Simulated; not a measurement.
# TiRb2Cl6, PBE +U: a self-consistent calculation at fixed positions

Program: an electronic-structure code (development build), plane waves with its own PAW datasets. The cell is strained, with displaced atoms. It was generated, and needn't be a real material.

## Input

Lengths are in Å, energies in eV and positions fractional. Keys for the starting density, mixing and convergence are left out.

```yaml
crystal:
  lattice:
    - [-0.006735, 4.983593, 5.038356]
    - [4.882521, -0.100216, 5.131838]
    - [4.783502, 4.978055, -0.001197]
  atoms:
    - { symbol: Ti, position: [0.987324, 0.989383, 0.982571] }
    - { symbol: Rb, position: [0.278435, 0.264028, 0.227992] }
    - { symbol: Rb, position: [0.736478, 0.74165, 0.751135] }
    - { symbol: Cl, position: [0.779585, 0.245846, 0.206599] }
    - { symbol: Cl, position: [0.227001, 0.75713, 0.243866] }
    - { symbol: Cl, position: [0.250822, 0.740712, 0.773734] }
    - { symbol: Cl, position: [0.757363, 0.238764, 0.757684] }
    - { symbol: Cl, position: [0.223509, 0.220925, 0.803293] }
    - { symbol: Cl, position: [0.725722, 0.78398, 0.251159] }
kpoints:
  mp_grid: { grid: [3, 3, 3], shift: [0.5, 0.5, 0.0] }
magnetization:
  spin_polarized: true
scf:
  occupations: { method: fermi_dirac }
hamiltonian:
  pseudopotentials: { kind: paw }
  xc: pbe
  hubbard:
    projectors: all-electron-ortho-atomic
    sites: [{ species: Ti, l: d, u: 3.04, j: 0.92 }]
    double_counting: amf
basis:
  ecutwfc: 420
```

## Result

- Free energy: -15527.3180 eV per cell, -1725.2576 eV per atom (its zero depends on the PAW datasets)
- Energy extrapolated to zero smearing: -15527.3179 eV per cell
- Valence electrons: 72
- k-points at the start of the run: 14
- Spin: collinear, with every site's spin moment under 0.01 μB

Electrons near each atom are the smooth valence density's integral over a sphere (radii in Å: Ti 1.40, Rb 1.40, Cl 1.28). The spheres may overlap, only waves up to 11 Å⁻¹ are summed, and the values aren't ionic charges.

| Atom | Electrons |
|---|---|
| Ti 1 | 11.06 |
| Rb 2 | 7.45 |
| Rb 3 | 7.44 |
| Cl 4 | 6.24 |
| Cl 5 | 6.20 |
| Cl 6 | 6.26 |
| Cl 7 | 6.24 |
| Cl 8 | 6.23 |
| Cl 9 | 6.22 |

Eigenvalues of the Hubbard occupation matrices (spin up; spin down):

- Ti 1 3d: 0.16 0.18 0.18 0.35 0.37; 0.16 0.18 0.18 0.35 0.37

Long-wave Fourier components of the smooth valence density, as its integral over the cell times exp(-iG·r), in electrons:

| h k l | d, Å | Re | Im |
|---|---|---|---|
| 0 1 0 | 5.864 | 11.9 | 0.63 |
| 1 0 0 | 5.722 | 10.4 | 0.80 |
| 1 1 1 | 5.710 | 14.1 | 2.37 |
| 0 0 1 | 5.708 | 15.8 | 0.84 |
| 1 1 0 | 5.084 | 8.06 | 0.78 |
| 1 0 1 | 5.029 | 7.34 | 0.58 |
| 0 1 1 | 4.835 | 7.51 | -1.98 |
| 0 1 -1 | 3.609 | 9.82 | -2.80 |
| 2 1 1 | 3.543 | 8.79 | -0.57 |
| 1 2 1 | 3.536 | 9.05 | 2.90 |
| 1 -1 0 | 3.523 | 9.23 | 2.12 |
| 1 0 -1 | 3.472 | 10.0 | -2.31 |
| 1 1 2 | 3.449 | 9.02 | 0.87 |
| 1 2 0 | 3.086 | 5.84 | 1.00 |

This state isn't known to be the ground state.
